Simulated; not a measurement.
# F4Cl4Sn4, a composed functional: a self-consistent calculation at fixed positions

Program: an electronic-structure code (development build), plane waves with its own PAW datasets. The cell is a slab in vacuum. It was generated, and needn't be a real material.

## Input

Lengths are in Å, energies in eV and positions fractional. Keys for the starting density, mixing and convergence are left out.

```yaml
crystal:
  lattice:
    - [12.068619, 0.0, 0.0]
    - [-0.060102, -4.210249, 0.0]
    - [0.0, 0.0, 13.900985]
  atoms:
    - { symbol: F, position: [0.332037, 0.271433, 0.263035] }
    - { symbol: F, position: [0.774172, 0.801222, 0.352421] }
    - { symbol: F, position: [0.80019, 0.328276, 0.255301] }
    - { symbol: F, position: [0.242863, 0.8348, 0.329118] }
    - { symbol: Cl, position: [0.839209, 0.24828, 0.025464] }
    - { symbol: Cl, position: [0.294615, 0.759537, 0.100741] }
    - { symbol: Cl, position: [0.551505, 0.251439, 0.109039] }
    - { symbol: Cl, position: [0.004502, 0.781198, 0.20519] }
    - { symbol: Sn, position: [0.05732, 0.274385, 0.031421] }
    - { symbol: Sn, position: [0.411156, 0.772777, 0.256464] }
    - { symbol: Sn, position: [0.154518, 0.302359, 0.337058] }
    - { symbol: Sn, position: [0.774286, 0.813674, 0.179861] }
kpoints:
  mp_grid: { grid: [2, 4, 1], shift: [0.5, 0.5, 0.0] }
magnetization:
  spin_polarized: false
scf:
  occupations: { method: gaussian, width: 0.0105 }
  lower_state_search: "off"
hamiltonian:
  pseudopotentials: { kind: paw }
  xc: { exchange: { b88: 0.84, rpbe: 0.16 }, correlation: lyp }
basis:
  ecutwfc: 420
```

## Result

- Free energy: -31740.8431 eV per cell, -2645.0703 eV per atom (its zero depends on the PAW datasets)
- Energy extrapolated to zero smearing: -31740.8431 eV per cell
- Valence electrons: 112
- k-points at the start of the run: 4
- Spin: not polarised

Electrons near each atom are the smooth valence density's integral over a sphere (radii in Å: F 0.96, Cl 1.28, Sn 1.40). The spheres may overlap, only waves up to 11 Å⁻¹ are summed, and the values aren't ionic charges.

| Atom | Electrons |
|---|---|
| F 1 | 6.70 |
| F 2 | 6.55 |
| F 3 | 6.62 |
| F 4 | 6.70 |
| Cl 5 | 6.13 |
| Cl 6 | 6.15 |
| Cl 7 | 6.09 |
| Cl 8 | 6.12 |
| Sn 9 | 11.85 |
| Sn 10 | 11.96 |
| Sn 11 | 11.83 |
| Sn 12 | 11.86 |

Long-wave Fourier components of the smooth valence density, as the integral over the cell of the density times exp(-iG·r), in electrons:

| h k l | d, Å | Re | Im |
|---|---|---|---|
| 0 0 1 | 13.901 | 22.5 | -81.3 |
| 1 0 0 | 12.067 | 12.5 | -7.35 |
| 1 0 1 | 9.113 | 0.72 | 6.73 |
| 1 0 -1 | 9.113 | 14.2 | 8.93 |
| 0 0 2 | 6.950 | -29.3 | -5.91 |
| 2 0 0 | 6.034 | -20.4 | 11.3 |
| 1 0 2 | 6.023 | 26.4 | 7.48 |
| 1 0 -2 | 6.023 | -0.86 | 0.97 |
| 2 0 1 | 5.535 | 25.4 | 23.5 |
| 2 0 -1 | 5.535 | -1.61 | -18.6 |
| 0 0 3 | 4.634 | 21.6 | 8.30 |
| 2 0 2 | 4.556 | 23.1 | -30.0 |
| 2 0 -2 | 4.556 | 11.3 | -5.31 |
| 1 0 3 | 4.326 | 14.3 | -25.9 |

This state isn't known to be the ground state.
